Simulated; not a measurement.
# Si4Lu2Co2, r2SCAN: a self-consistent calculation at fixed positions

Program: an electronic-structure code (development build), plane waves with its own PAW datasets. The cell is a known structure type with other elements put in, at an estimated volume. It was generated, and needn't be a real material.

## Input

Lengths are in Å, energies in eV and positions fractional. Keys for the starting density, mixing and convergence are left out.

```yaml
crystal:
  lattice:
    - [3.96082, 0.0, 0.0]
    - [1.98041, -7.97947, 0.0]
    - [0.0, 0.0, -3.893189]
  atoms:
    - { symbol: Si, position: [0.2638, 0.4724, 0.25] }
    - { symbol: Si, position: [0.7362, 0.5276, 0.75] }
    - { symbol: Lu, position: [0.1117, 0.7766, 0.75] }
    - { symbol: Lu, position: [0.8883, 0.2234, 0.25] }
    - { symbol: Si, position: [0.4456, 0.1088, 0.75] }
    - { symbol: Si, position: [0.5544, 0.8912, 0.25] }
    - { symbol: Co, position: [0.6827, 0.6346, 0.25] }
    - { symbol: Co, position: [0.3173, 0.3654, 0.75] }
kpoints:
  mp_grid: { grid: [5, 3, 5], shift: [0.0, 0.0, 0.5] }
magnetization:
  spin_polarized: false
scf:
  occupations: { method: cold, width: 0.2111 }
  lower_state_search: "off"
hamiltonian:
  pseudopotentials: { kind: paw }
  xc: r2scan
basis:
  ecutwfc: 500
```

## Result

- Free energy: -42311.1722 eV per cell, -5288.8965 eV per atom (its zero depends on the PAW datasets)
- Energy extrapolated to zero smearing: -42311.1683 eV per cell
- Valence electrons: 100
- k-points at the start of the run: 24
- Spin: not polarised

Electrons near each atom are the smooth valence density's integral over a sphere (radii in Å: Si 1.40, Lu 1.40, Co 1.39). The spheres may overlap, only waves up to 11 Å⁻¹ are summed, and the values aren't ionic charges.

| Atom | Electrons |
|---|---|
| Si 1 | 4.12 |
| Si 2 | 4.12 |
| Lu 3 | 22.93 |
| Lu 4 | 22.93 |
| Si 5 | 3.70 |
| Si 6 | 3.70 |
| Co 7 | 17.73 |
| Co 8 | 17.73 |

Long-wave Fourier components of the smooth valence density, as its integral over the cell times exp(-iG·r), in electrons:

| h k l | d, Å | Re | Im |
|---|---|---|---|
| 0 1 0 | 7.979 | -15.2 | 0.00 |
| 0 2 0 | 3.990 | -36.4 | 0.00 |
| 1 0 0 | 3.844 | 14.3 | 0.00 |
| 1 1 0 | 3.844 | 14.3 | 0.00 |
| 0 1 1 | 3.499 | -14.8 | 0.00 |
| 0 1 -1 | 3.499 | 14.8 | 0.00 |
| 1 2 0 | 3.177 | 6.30 | 0.00 |
| 1 -1 0 | 3.177 | 6.30 | 0.00 |
| 0 2 1 | 2.786 | -32.6 | 0.00 |
| 0 2 -1 | 2.786 | 32.6 | 0.00 |
| 1 0 1 | 2.735 | 41.8 | 0.00 |
| 1 0 -1 | 2.735 | -41.8 | 0.00 |
| 1 1 1 | 2.735 | -41.8 | 0.00 |
| 1 1 -1 | 2.735 | 41.8 | 0.00 |

This state isn't known to be the ground state.
